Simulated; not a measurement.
# PClBa2, PBE: a self-consistent calculation at fixed positions

Program: an electronic-structure code (development build), plane waves with its own PAW datasets. The cell is strained, with displaced atoms. It was generated, and needn't be a real material.

## Input

Lengths are in Å, energies in eV and positions fractional. Keys for the starting density, mixing and convergence are left out.

```yaml
crystal:
  lattice:
    - [2.233789, 3.975812, -0.004015]
    - [-2.335805, 4.03471, 0.057385]
    - [-2.402167, 1.414902, 7.597358]
  atoms:
    - { symbol: P, position: [0.386056, 0.076412, 0.480842] }
    - { symbol: Cl, position: [0.037681, 0.917978, 0.991817] }
    - { symbol: Ba, position: [0.211096, 0.58371, 0.738156] }
    - { symbol: Ba, position: [0.710425, 0.570318, 0.2405] }
kpoints:
  mp_grid: { grid: [5, 5, 3], shift: [0.0, 0.0, 0.5] }
magnetization:
  spin_polarized: false
scf:
  occupations: { method: fermi_dirac }
  lower_state_search: "off"
hamiltonian:
  pseudopotentials: { kind: paw }
  xc: pbe
basis:
  ecutwfc: 420
```

## Result

- Free energy: -13740.3026 eV per cell, -3435.0756 eV per atom (its zero depends on the PAW datasets)
- Energy extrapolated to zero smearing: -13740.3016 eV per cell
- Valence electrons: 32
- k-points at the start of the run: 38
- Spin: not polarised

Electrons near each atom are the smooth valence density's integral over a sphere (radii in Å: P 1.39, Cl 1.28, Ba 1.40). The spheres may overlap, only waves up to 11 Å⁻¹ are summed, and the values aren't ionic charges.

| Atom | Electrons |
|---|---|
| P 1 | 4.38 |
| Cl 2 | 6.28 |
| Ba 3 | 7.39 |
| Ba 4 | 7.40 |

Long-wave Fourier components of the smooth valence density, as its integral over the cell times exp(-iG·r), in electrons:

| h k l | d, Å | Re | Im |
|---|---|---|---|
| 0 0 1 | 7.555 | 1.53 | -0.25 |
| 0 1 1 | 3.970 | 0.90 | 3.84 |
| 1 1 0 | 3.934 | 2.10 | 0.48 |
| 1 0 0 | 3.857 | 2.36 | -3.09 |
| 1 1 1 | 3.791 | -2.60 | 4.17 |
| 0 0 2 | 3.778 | -2.37 | -0.17 |
| 0 1 0 | 3.747 | -2.08 | 5.52 |
| 1 0 -1 | 3.728 | -2.76 | -1.49 |
| 0 1 2 | 3.321 | 13.2 | -0.93 |
| 1 1 -1 | 3.251 | 13.5 | -1.15 |
| 1 0 1 | 3.202 | 12.5 | 3.23 |
| 1 1 2 | 3.020 | 1.44 | 0.55 |
| 1 0 -2 | 2.992 | 1.82 | -2.02 |
| 0 1 -1 | 2.961 | 1.92 | 2.43 |

This state isn't known to be the ground state.
